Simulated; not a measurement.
# Br4Os, PBE: a self-consistent calculation at fixed positions

Program: an electronic-structure code (development build), plane waves with its own PAW datasets. The cell is a known structure type with other elements put in, at an estimated volume. It was generated, and needn't be a real material.

## Input

Lengths are in Å, energies in eV and positions fractional. Keys for the starting density, mixing and convergence are left out.

```yaml
crystal:
  lattice:
    - [4.194575, 4.404595, 0.0]
    - [4.194575, -4.404595, 0.0]
    - [0.0, 0.0, -3.7666]
  atoms:
    - { symbol: Br, position: [0.1894, 0.8106, 0.5] }
    - { symbol: Br, position: [0.8106, 0.1894, 0.5] }
    - { symbol: Os, position: [0.0, 0.0, 0.0] }
    - { symbol: Br, position: [0.2852, 0.2852, 0.0] }
    - { symbol: Br, position: [0.7148, 0.7148, 0.0] }
kpoints:
  mp_grid: { grid: [3, 3, 5], shift: [0.5, 0.5, 0.5] }
magnetization:
  spin_polarized: false
scf:
  occupations: { method: fermi_dirac }
  lower_state_search: "off"
hamiltonian:
  pseudopotentials: { kind: paw }
  xc: pbe
basis:
  ecutwfc: 420
```

## Result

- Free energy: -22517.7144 eV per cell, -4503.5429 eV per atom (its zero depends on the PAW datasets)
- Energy extrapolated to zero smearing: -22517.6160 eV per cell
- Valence electrons: 44
- k-points at the start of the run: 12
- Spin: not polarised

Electrons near each atom are the smooth valence density's integral over a sphere (radii in Å: Br 1.40, Os 1.40). The spheres may overlap, only waves up to 11 Å⁻¹ are summed, and the values aren't ionic charges.

| Atom | Electrons |
|---|---|
| Br 1 | 6.13 |
| Br 2 | 6.13 |
| Os 3 | 14.86 |
| Br 4 | 6.10 |
| Br 5 | 6.10 |

Long-wave Fourier components of the smooth valence density, as its integral over the cell times exp(-iG·r), in electrons:

| h k l | d, Å | Re | Im |
|---|---|---|---|
| 0 1 0 | 6.075 | 15.3 | 0.00 |
| 1 0 0 | 6.075 | 15.3 | 0.00 |
| 1 -1 0 | 4.405 | 14.5 | 0.00 |
| 1 1 0 | 4.195 | 12.2 | 0.00 |
| 0 0 1 | 3.767 | 10.8 | 0.00 |
| 0 1 1 | 3.201 | 5.89 | 0.00 |
| 0 1 -1 | 3.201 | 5.89 | 0.00 |
| 1 0 1 | 3.201 | 5.89 | 0.00 |
| 1 0 -1 | 3.201 | 5.89 | 0.00 |
| 0 2 0 | 3.038 | -0.19 | 0.00 |
| 2 0 0 | 3.038 | -0.19 | 0.00 |
| 1 -1 1 | 2.863 | 17.4 | 0.00 |
| 1 -1 -1 | 2.863 | 17.4 | 0.00 |
| 1 1 1 | 2.803 | -1.01 | 0.00 |

This state isn't known to be the ground state.
